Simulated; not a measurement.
# OsYBa2O6, PBE +U: a self-consistent calculation at fixed positions

Program: an electronic-structure code (development build), plane waves with its own PAW datasets. The cell is a known structure type with other elements put in, at an estimated volume. It was generated, and needn't be a real material.

## Input

Lengths are in Å, energies in eV and positions fractional. Keys for the starting density, mixing and convergence are left out.

```yaml
crystal:
  lattice:
    - [0.0, 4.14656448, 4.14656448]
    - [4.14656448, 0.0, 4.14656448]
    - [4.14656448, 4.14656448, 0.0]
  atoms:
    - { symbol: Os, position: [0.0, 0.0, 0.0], spin: 3.0 }
    - { symbol: "Y", position: [0.5, 0.5, 0.5] }
    - { symbol: Ba, position: [0.25, 0.25, 0.25] }
    - { symbol: Ba, position: [0.75, 0.75, 0.75] }
    - { symbol: O, position: [0.768897302, 0.231102698, 0.231102698] }
    - { symbol: O, position: [0.231102698, 0.768897302, 0.768897302] }
    - { symbol: O, position: [0.231102698, 0.768897302, 0.231102698] }
    - { symbol: O, position: [0.768897302, 0.231102698, 0.768897302] }
    - { symbol: O, position: [0.231102698, 0.231102698, 0.768897302] }
    - { symbol: O, position: [0.768897302, 0.768897302, 0.231102698] }
kpoints:
  mp_grid: { grid: [4, 4, 4], shift: [0.0, 0.0, 0.0] }
magnetization:
  spin_polarized: true
scf:
  occupations: { method: fermi_dirac, width: 0.0214 }
hamiltonian:
  pseudopotentials: { kind: paw }
  xc: pbe
  hubbard:
    projectors: all-electron-ortho-atomic
    sites: [{ species: Os, l: d, u_eff: 2.14 }]
basis:
  ecutwfc: 420
```

## Result

- Free energy: -30544.6924 eV per cell, -3054.4692 eV per atom (its zero depends on the PAW datasets)
- Energy extrapolated to zero smearing: -30544.6924 eV per cell
- Valence electrons: 83
- k-points at the start of the run: 8
- Spin: collinear
- Total spin moment of the cell: about 3.0 μB

Electrons near each atom are the smooth valence density's integral over a sphere (radii in Å: Os 1.40, Y 1.40, Ba 1.40, O 0.95). The spheres may overlap, only waves up to 11 Å⁻¹ are summed, and the values aren't ionic charges. The spin moments are the program's own, from other spheres that don't overlap.

| Atom | Electrons | Spin moment, μB |
|---|---|---|
| Os 1 | 15.92 | 1.28 |
| Y 2 | 9.19 | 0.01 |
| Ba 3 | 7.38 | 0.02 |
| Ba 4 | 7.38 | 0.02 |
| O 5 | 5.76 | 0.10 |
| O 6 | 5.76 | 0.10 |
| O 7 | 5.76 | 0.10 |
| O 8 | 5.76 | 0.10 |
| O 9 | 5.76 | 0.10 |
| O 10 | 5.76 | 0.10 |

Eigenvalues of the Hubbard occupation matrices (spin up; spin down):

- Os 1 5d: 0.46 0.46 0.98 0.98 0.98; 0.35 0.35 0.35 0.43 0.43

Long-wave Fourier components of the smooth valence density, as its integral over the cell times exp(-iG·r), in electrons:

| h k l | d, Å | Re | Im |
|---|---|---|---|
| 0 0 1 | 4.788 | 8.34 | 0.00 |
| 0 1 0 | 4.788 | 8.34 | 0.00 |
| 1 0 0 | 4.788 | 8.34 | 0.00 |
| 1 1 1 | 4.788 | 8.34 | 0.00 |
| 0 1 1 | 4.147 | 18.4 | 0.00 |
| 1 0 1 | 4.147 | 18.4 | 0.00 |
| 1 1 0 | 4.147 | 18.4 | 0.00 |
| 0 1 -1 | 2.932 | 11.9 | 0.00 |
| 1 0 -1 | 2.932 | 11.9 | 0.00 |
| 1 1 2 | 2.932 | 11.9 | 0.00 |
| 1 2 1 | 2.932 | 11.9 | 0.00 |
| 1 -1 0 | 2.932 | 11.9 | 0.00 |
| 2 1 1 | 2.932 | 11.9 | 0.00 |
| 0 1 2 | 2.501 | 2.13 | 0.00 |

This state isn't known to be the ground state.
